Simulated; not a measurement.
# Mn2Al2F10, revPBE: a self-consistent calculation at fixed positions

Program: an electronic-structure code (development build), plane waves with its own PAW datasets. The cell matches entry 1000348 of the Crystallography Open Database, at 0.992 times its volume per atom.

## Input

Lengths are in Å, energies in eV and positions fractional. Keys for the starting density, mixing and convergence are left out.

```yaml
crystal:
  lattice:
    - [1.78711432, 4.91397843, 0.0]
    - [1.78711432, -4.91397843, 0.0]
    - [0.0, 0.0, -9.51179466]
  atoms:
    - { symbol: Mn, position: [0.5, 0.5, 0.0] }
    - { symbol: Mn, position: [0.5, 0.5, 0.5] }
    - { symbol: Al, position: [0.2059, 0.7941, 0.75] }
    - { symbol: Al, position: [0.7941, 0.2059, 0.25] }
    - { symbol: F, position: [0.3296, 0.6704, 0.8824] }
    - { symbol: F, position: [0.6704, 0.3296, 0.3824] }
    - { symbol: F, position: [0.6704, 0.3296, 0.1176] }
    - { symbol: F, position: [0.3296, 0.6704, 0.6176] }
    - { symbol: F, position: [0.0731, 0.9269, 0.8844] }
    - { symbol: F, position: [0.9269, 0.0731, 0.3844] }
    - { symbol: F, position: [0.9269, 0.0731, 0.1156] }
    - { symbol: F, position: [0.0731, 0.9269, 0.6156] }
    - { symbol: F, position: [0.6923, 0.3077, 0.75] }
    - { symbol: F, position: [0.3077, 0.6923, 0.25] }
kpoints:
  mp_grid: { grid: [5, 5, 2], shift: [0.5, 0.5, 0.0] }
magnetization:
  spin_polarized: false
scf:
  occupations: { method: fermi_dirac }
  lower_state_search: "off"
hamiltonian:
  pseudopotentials: { kind: paw }
  xc: revpbe
basis:
  ecutwfc: 420
```

## Result

- Free energy: -16989.6000 eV per cell, -1213.5429 eV per atom (its zero depends on the PAW datasets)
- Energy extrapolated to zero smearing: -16989.3421 eV per cell
- Valence electrons: 106
- k-points at the start of the run: 18
- Spin: not polarised

Electrons near each atom are the smooth valence density's integral over a sphere (radii in Å: Mn 1.40, Al 1.40, F 0.96). The spheres may overlap, only waves up to 11 Å⁻¹ are summed, and the values aren't ionic charges.

| Atom | Electrons |
|---|---|
| Mn 1 | 14.12 |
| Mn 2 | 14.12 |
| Al 3 | 4.95 |
| Al 4 | 4.95 |
| F 5 | 6.79 |
| F 6 | 6.79 |
| F 7 | 6.79 |
| F 8 | 6.79 |
| F 9 | 6.76 |
| F 10 | 6.76 |
| F 11 | 6.76 |
| F 12 | 6.76 |
| F 13 | 6.85 |
| F 14 | 6.85 |

Long-wave Fourier components of the smooth valence density, as its integral over the cell times exp(-iG·r), in electrons:

| h k l | d, Å | Re | Im |
|---|---|---|---|
| 1 -1 0 | 4.914 | 14.9 | 0.00 |
| 0 0 2 | 4.756 | 15.0 | 0.00 |
| 1 -1 1 | 4.366 | 8.41 | 0.00 |
| 1 -1 -1 | 4.366 | -8.41 | 0.00 |
| 1 -1 2 | 3.417 | 32.2 | 0.00 |
| 1 -1 -2 | 3.417 | 32.2 | 0.00 |
| 0 1 0 | 3.359 | -16.1 | 0.00 |
| 1 0 0 | 3.359 | -16.1 | 0.00 |
| 0 1 1 | 3.167 | -10.3 | 0.00 |
| 0 1 -1 | 3.167 | 10.3 | 0.00 |
| 1 0 1 | 3.167 | 10.3 | 0.00 |
| 1 0 -1 | 3.167 | -10.3 | 0.00 |
| 0 1 2 | 2.744 | -14.7 | 0.00 |
| 0 1 -2 | 2.744 | -14.7 | 0.00 |

This state isn't known to be the ground state.
